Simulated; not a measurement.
# O6WBa2Ni, a composed functional +U: a self-consistent calculation at fixed positions

Program: an electronic-structure code (development build), plane waves with its own PAW datasets. The cell matches entry 1537303 of the Crystallography Open Database, at 1.044 times its volume per atom.

## Input

Lengths are in Å, energies in eV and positions fractional. Keys for the starting density, mixing and convergence are left out.

```yaml
crystal:
  lattice:
    - [0.0, 4.091456, 4.091456]
    - [4.091456, 0.0, 4.091456]
    - [4.091456, 4.091456, 0.0]
  atoms:
    - { symbol: O, position: [0.77, 0.23, 0.23] }
    - { symbol: O, position: [0.23, 0.77, 0.23] }
    - { symbol: O, position: [0.23, 0.77, 0.77] }
    - { symbol: O, position: [0.77, 0.23, 0.77] }
    - { symbol: O, position: [0.23, 0.23, 0.77] }
    - { symbol: O, position: [0.77, 0.77, 0.23] }
    - { symbol: W, position: [0.0, 0.0, 0.0] }
    - { symbol: Ba, position: [0.25, 0.25, 0.25] }
    - { symbol: Ba, position: [0.75, 0.75, 0.75] }
    - { symbol: Ni, position: [0.5, 0.5, 0.5] }
kpoints:
  mp_grid: { grid: [4, 4, 4], shift: [0.0, 0.0, 0.0] }
magnetization:
  spin_polarized: false
scf:
  occupations: { method: cold, width: 0.0135 }
  lower_state_search: "off"
hamiltonian:
  pseudopotentials: { kind: paw }
  xc:
    exchange: { pbe: { weight: 1.0, kappa: 0.638, mu: 0.1063 } }
    correlation: pbe
  hubbard:
    projectors: all-electron-ortho-atomic
    sites: [{ species: Ni, l: d, u_eff: 1.67 }]
basis:
  ecutwfc: 420
```

## Result

- Free energy: -31023.2004 eV per cell, -3102.3200 eV per atom (its zero depends on the PAW datasets)
- Energy extrapolated to zero smearing: -31023.2006 eV per cell
- Valence electrons: 88
- k-points at the start of the run: 8
- Spin: not polarised

Electrons near each atom are the smooth valence density's integral over a sphere (radii in Å: O 0.95, W 1.40, Ba 1.40, Ni 1.38). The spheres may overlap, only waves up to 11 Å⁻¹ are summed, and the values aren't ionic charges.

| Atom | Electrons |
|---|---|
| O 1 | 5.70 |
| O 2 | 5.70 |
| O 3 | 5.70 |
| O 4 | 5.70 |
| O 5 | 5.70 |
| O 6 | 5.70 |
| W 7 | 13.99 |
| Ba 8 | 7.36 |
| Ba 9 | 7.36 |
| Ni 10 | 17.24 |

Eigenvalues of the Hubbard occupation matrices (for one spin):

- Ni 10 3d: 0.65 0.65 0.99 0.99 0.99

Long-wave Fourier components of the smooth valence density, as its integral over the cell times exp(-iG·r), in electrons:

| h k l | d, Å | Re | Im |
|---|---|---|---|
| 0 0 1 | 4.724 | -1.44 | 0.00 |
| 0 1 0 | 4.724 | -1.44 | 0.00 |
| 1 0 0 | 4.724 | -1.44 | 0.00 |
| 1 1 1 | 4.724 | -1.44 | 0.00 |
| 0 1 1 | 4.091 | 24.5 | 0.00 |
| 1 0 1 | 4.091 | 24.5 | 0.00 |
| 1 1 0 | 4.091 | 24.5 | 0.00 |
| 0 1 -1 | 2.893 | 18.3 | 0.00 |
| 1 0 -1 | 2.893 | 18.3 | 0.00 |
| 1 1 2 | 2.893 | 18.3 | 0.00 |
| 1 2 1 | 2.893 | 18.3 | 0.00 |
| 1 -1 0 | 2.893 | 18.3 | 0.00 |
| 2 1 1 | 2.893 | 18.3 | 0.00 |
| 0 1 2 | 2.467 | -7.53 | 0.00 |

This state isn't known to be the ground state.
